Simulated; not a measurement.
# P3Si2Zn2, a composed functional: a self-consistent calculation at fixed positions

Program: an electronic-structure code (development build), plane waves with its own PAW datasets. The cell is a crystal's, with a point defect. It was generated, and needn't be a real material.

## Input

Lengths are in Å, energies in eV and positions fractional. Keys for the starting density, mixing and convergence are left out.

```yaml
crystal:
  lattice:
    - [0.114483, 5.482336, -0.019864]
    - [5.383279, 0.114483, 0.095127]
    - [2.655348, 2.817941, -5.466465]
  atoms:
    - { symbol: P, position: [0.357547, 0.36745, 0.73906] }
    - { symbol: P, position: [0.899127, 0.869292, 0.74888] }
    - { symbol: P, position: [0.126798, 0.618588, 0.265508] }
    - { symbol: Si, position: [0.511966, 0.496565, 0.986464] }
    - { symbol: Si, position: [0.26429, 0.751093, 0.494075] }
    - { symbol: Zn, position: [0.003779, 0.982534, 0.005815] }
    - { symbol: Zn, position: [0.789907, 0.254667, 0.512798] }
kpoints:
  mp_grid: { grid: [2, 2, 2], shift: [0, 0, 0] }
magnetization:
  spin_polarized: false
scf:
  occupations: { method: fermi_dirac }
hamiltonian:
  pseudopotentials: { kind: paw }
  xc: { exchange: pbe, correlation: pbe, exx: { coeff: 0.183 } }
total_charge: 1
basis:
  ecutwfc: 420
```

## Result

The hybrid ran on the mesh above. Its free energy and density were then corrected to a 4×4×3 mesh, by adding the change that a PBE run showed between the two meshes.

- Free energy: -10183.0804 eV per cell, -1454.7258 eV per atom (its zero depends on the PAW datasets)
- Valence electrons: 46
- k-points at the start of the run: 8
- Spin: not polarised

Electrons near each atom are the smooth valence density's integral over a sphere (radii in Å: P 1.39, Si 1.40, Zn 1.40). The spheres may overlap, only waves up to 11 Å⁻¹ are summed, and the values aren't ionic charges.

| Atom | Electrons |
|---|---|
| P 1 | 4.50 |
| P 2 | 4.60 |
| P 3 | 4.57 |
| Si 4 | 2.91 |
| Si 5 | 3.27 |
| Zn 6 | 11.24 |
| Zn 7 | 11.33 |

Long-wave Fourier components of the smooth valence density, as its integral over the cell times exp(-iG·r), in electrons:

| h k l | d, Å | Re | Im |
|---|---|---|---|
| 0 0 1 | 5.501 | -0.66 | 4.34 |
| 1 0 1 | 4.920 | 2.72 | -9.28 |
| 0 1 0 | 4.899 | 5.05 | -4.47 |
| 1 0 0 | 4.888 | 13.2 | 4.34 |
| 0 1 1 | 4.766 | 11.7 | 10.7 |
| 1 1 1 | 3.921 | -2.16 | 3.55 |
| 1 -1 0 | 3.759 | 2.67 | 0.51 |
| 1 1 0 | 3.223 | 19.2 | 4.31 |
| 1 1 2 | 3.164 | 18.8 | -9.40 |
| 1 -1 1 | 3.148 | 19.2 | 1.69 |
| 0 1 -1 | 3.080 | 5.87 | 7.35 |
| 1 -1 -1 | 3.061 | 18.7 | -7.91 |
| 1 0 2 | 3.059 | 9.40 | 7.93 |
| 1 0 -1 | 3.036 | 7.20 | -6.05 |

This state isn't known to be the ground state.
